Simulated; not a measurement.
# Ni3Sn, a composed functional: a self-consistent calculation at fixed positions

Program: an electronic-structure code (development build), plane waves with its own PAW datasets. The cell is a known structure type with other elements put in, then strained and with its atoms displaced. It was generated, and needn't be a real material.

## Input

Lengths are in Å, energies in eV and positions fractional. Keys for the starting density, mixing and convergence are left out.

```yaml
crystal:
  lattice:
    - [-0.066816, 2.916991, 2.945627]
    - [2.890555, -0.052007, 2.930818]
    - [2.843911, 2.855537, -0.005363]
  atoms:
    - { symbol: Ni, position: [0.536937, 0.550782, 0.484345] }
    - { symbol: Ni, position: [0.176145, 0.214358, 0.306959] }
    - { symbol: Ni, position: [0.70879, 0.742205, 0.750519] }
    - { symbol: Sn, position: [0.983071, 0.016285, 0.023552] }
kpoints:
  mp_grid: { grid: [5, 5, 5], shift: [0.5, 0.5, 0.0] }
magnetization:
  spin_polarized: false
scf:
  occupations: { method: methfessel_paxton, width: 0.1461 }
  lower_state_search: "off"
hamiltonian:
  pseudopotentials: { kind: paw }
  xc: { exchange: { rpw86: 0.66, b88: 0.34 }, correlation: vwn5 }
basis:
  ecutwfc: 420
```

## Result

- Free energy: -23792.6450 eV per cell, -5948.1613 eV per atom (its zero depends on the PAW datasets)
- Energy extrapolated to zero smearing: -23792.6447 eV per cell
- Valence electrons: 68
- k-points at the start of the run: 63
- Spin: not polarised

Electrons near each atom are the smooth valence density's integral over a sphere (radii in Å: Ni 1.38, Sn 1.40). The spheres may overlap, only waves up to 11 Å⁻¹ are summed, and the values aren't ionic charges.

| Atom | Electrons |
|---|---|
| Ni 1 | 18.09 |
| Ni 2 | 18.17 |
| Ni 3 | 18.15 |
| Sn 4 | 12.76 |

Long-wave Fourier components of the smooth valence density, as its integral over the cell times exp(-iG·r), in electrons:

| h k l | d, Å | Re | Im |
|---|---|---|---|
| 1 0 0 | 3.424 | -2.28 | 5.36 |
| 0 1 0 | 3.401 | -2.21 | 3.96 |
| 0 0 1 | 3.329 | -10.5 | -1.82 |
| 1 1 1 | 3.320 | -4.45 | 4.88 |
| 1 1 0 | 2.941 | -3.81 | -19.9 |
| 1 0 1 | 2.911 | -5.16 | -7.01 |
| 0 1 1 | 2.899 | -5.99 | -3.76 |
| 1 -1 0 | 2.095 | 37.7 | 6.98 |
| 2 1 1 | 2.072 | 30.6 | 6.47 |
| 1 0 -1 | 2.072 | 33.3 | 8.61 |
| 0 1 -1 | 2.066 | 35.1 | 2.38 |
| 1 2 1 | 2.058 | 32.2 | 0.58 |
| 1 1 2 | 2.015 | 35.7 | -2.32 |
| 2 1 0 | 1.781 | -5.90 | 3.01 |

This state isn't known to be the ground state.
